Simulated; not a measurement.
# Si4Hf4Pt4, PBE: a self-consistent calculation at fixed positions

Program: an electronic-structure code (development build), plane waves with its own PAW datasets. The cell is disordered. It was generated, and needn't be a real material.

## Input

Lengths are in Å, energies in eV and positions fractional. Keys for the starting density, mixing and convergence are left out.

```yaml
crystal:
  lattice:
    - [6.136155, 0.216768, 0.139327]
    - [1.386931, 5.997861, -0.075709]
    - [0.48156, -0.444909, 5.763403]
  atoms:
    - { symbol: Si, position: [0.550584, 0.062285, 0.937714] }
    - { symbol: Si, position: [0.205117, 0.775438, 0.151587] }
    - { symbol: Si, position: [0.78135, 0.184652, 0.684217] }
    - { symbol: Si, position: [0.792102, 0.888241, 0.411306] }
    - { symbol: Hf, position: [0.345062, 0.367576, 0.283213] }
    - { symbol: Hf, position: [0.402339, 0.598796, 0.734967] }
    - { symbol: Hf, position: [0.707051, 0.594291, 0.10871] }
    - { symbol: Hf, position: [0.134544, 0.259714, 0.861267] }
    - { symbol: Pt, position: [0.323604, 0.965072, 0.467675] }
    - { symbol: Pt, position: [0.942946, 0.856846, 0.871611] }
    - { symbol: Pt, position: [0.860512, 0.548762, 0.59922] }
    - { symbol: Pt, position: [0.921438, 0.199618, 0.287588] }
kpoints:
  mp_grid: { grid: [3, 3, 3], shift: [0.5, 0.5, 0.0] }
magnetization:
  spin_polarized: false
scf:
  occupations: { method: fermi_dirac }
  lower_state_search: "off"
hamiltonian:
  pseudopotentials: { kind: paw }
  xc: pbe
basis:
  ecutwfc: 420
```

## Result

- Free energy: -115523.4403 eV per cell, -9626.9534 eV per atom (its zero depends on the PAW datasets)
- Energy extrapolated to zero smearing: -115523.2841 eV per cell
- Valence electrons: 192
- k-points at the start of the run: 14
- Spin: not polarised

Electrons near each atom are the smooth valence density's integral over a sphere (radii in Å: Si 1.40, Hf 1.40, Pt 1.40). The spheres may overlap, only waves up to 11 Å⁻¹ are summed, and the values aren't ionic charges.

| Atom | Electrons |
|---|---|
| Si 1 | 3.63 |
| Si 2 | 3.74 |
| Si 3 | 4.11 |
| Si 4 | 3.74 |
| Hf 5 | 24.05 |
| Hf 6 | 24.06 |
| Hf 7 | 24.06 |
| Hf 8 | 24.16 |
| Pt 9 | 17.08 |
| Pt 10 | 17.35 |
| Pt 11 | 17.30 |
| Pt 12 | 17.25 |

Long-wave Fourier components of the smooth valence density, as the integral over the cell of the density times exp(-iG·r), in electrons:

| h k l | d, Å | Re | Im |
|---|---|---|---|
| 0 1 0 | 5.917 | -33.3 | -7.31 |
| 1 0 0 | 5.885 | 8.14 | -12.7 |
| 0 0 1 | 5.742 | 5.61 | 5.39 |
| 1 1 0 | 4.878 | -6.21 | -26.8 |
| 1 0 1 | 4.394 | 22.6 | 24.0 |
| 0 1 -1 | 4.340 | 14.8 | 3.16 |
| 0 1 1 | 3.931 | -28.0 | 0.77 |
| 1 0 -1 | 3.875 | 0.09 | 1.12 |
| 1 1 1 | 3.759 | -2.85 | 6.28 |
| 1 -1 0 | 3.705 | 47.0 | 7.72 |
| 1 1 -1 | 3.677 | -4.32 | -2.49 |
| 1 -1 1 | 3.334 | 18.0 | 2.87 |
| 1 2 0 | 2.984 | 3.81 | 19.5 |
| 2 1 0 | 2.972 | 2.53 | -10.6 |

This state isn't known to be the ground state.
